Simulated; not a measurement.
# Cl6Rb2V2, LDA: a self-consistent calculation at fixed positions

Program: an electronic-structure code (development build), plane waves with its own PAW datasets. The cell is a slab in vacuum. It was generated, and needn't be a real material.

## Input

Lengths are in Å, energies in eV and positions fractional. Keys for the starting density, mixing and convergence are left out.

```yaml
crystal:
  lattice:
    - [7.065065, 0.0, 0.0]
    - [-0.148308, 6.057107, 0.0]
    - [0.0, 0.0, 14.491107]
  atoms:
    - { symbol: Cl, position: [0.194507, 0.27616, 0.024824] }
    - { symbol: Cl, position: [0.702876, 0.740165, 0.315696] }
    - { symbol: Cl, position: [0.460814, 0.233835, 0.248745] }
    - { symbol: Cl, position: [0.225841, 0.761567, 0.303195] }
    - { symbol: Cl, position: [0.716985, 0.25873, 0.032137] }
    - { symbol: Cl, position: [0.979896, 0.751055, 0.093854] }
    - { symbol: Rb, position: [0.965346, 0.266739, 0.251743] }
    - { symbol: Rb, position: [0.477244, 0.735737, 0.121392] }
    - { symbol: V, position: [0.466856, 0.003675, 0.369953] }
    - { symbol: V, position: [0.45078, 0.479318, 0.39461] }
kpoints:
  mp_grid: { grid: [3, 3, 1], shift: [0.0, 0.0, 0.0] }
magnetization:
  spin_polarized: false
scf:
  occupations: { method: gaussian, width: 0.0332 }
  lower_state_search: "off"
hamiltonian:
  pseudopotentials: { kind: paw }
  xc: lda
basis:
  ecutwfc: 420
```

## Result

- Free energy: -18327.6575 eV per cell, -1832.7658 eV per atom (its zero depends on the PAW datasets)
- Energy extrapolated to zero smearing: -18327.6453 eV per cell
- Valence electrons: 86
- k-points at the start of the run: 5
- Spin: not polarised

Electrons near each atom are the smooth valence density's integral over a sphere (radii in Å: Cl 1.28, Rb 1.40, V 1.40). The spheres may overlap, only waves up to 11 Å⁻¹ are summed, and the values aren't ionic charges.

| Atom | Electrons |
|---|---|
| Cl 1 | 5.94 |
| Cl 2 | 6.15 |
| Cl 3 | 6.19 |
| Cl 4 | 6.15 |
| Cl 5 | 5.96 |
| Cl 6 | 6.01 |
| Rb 7 | 7.41 |
| Rb 8 | 7.43 |
| V 9 | 11.97 |
| V 10 | 11.66 |

Long-wave Fourier components of the smooth valence density, as its integral over the cell times exp(-iG·r), in electrons:

| h k l | d, Å | Re | Im |
|---|---|---|---|
| 0 0 1 | 14.491 | 2.10 | -57.1 |
| 0 0 2 | 7.246 | -6.24 | 13.9 |
| 1 0 0 | 7.063 | -22.3 | -6.07 |
| 1 0 1 | 6.349 | 13.2 | 20.0 |
| 1 0 -1 | 6.349 | 21.4 | -11.8 |
| 0 1 0 | 6.057 | -1.82 | -1.76 |
| 0 1 1 | 5.589 | 2.45 | -4.95 |
| 0 1 -1 | 5.589 | -3.74 | -3.72 |
| 1 0 2 | 5.058 | 5.43 | -19.5 |
| 1 0 -2 | 5.058 | -4.88 | 20.1 |
| 0 0 3 | 4.830 | 26.3 | -15.9 |
| 1 -1 0 | 4.654 | -1.23 | 1.97 |
| 0 1 2 | 4.647 | -2.16 | -3.17 |
| 0 1 -2 | 4.647 | -6.13 | -5.60 |

This state isn't known to be the ground state.
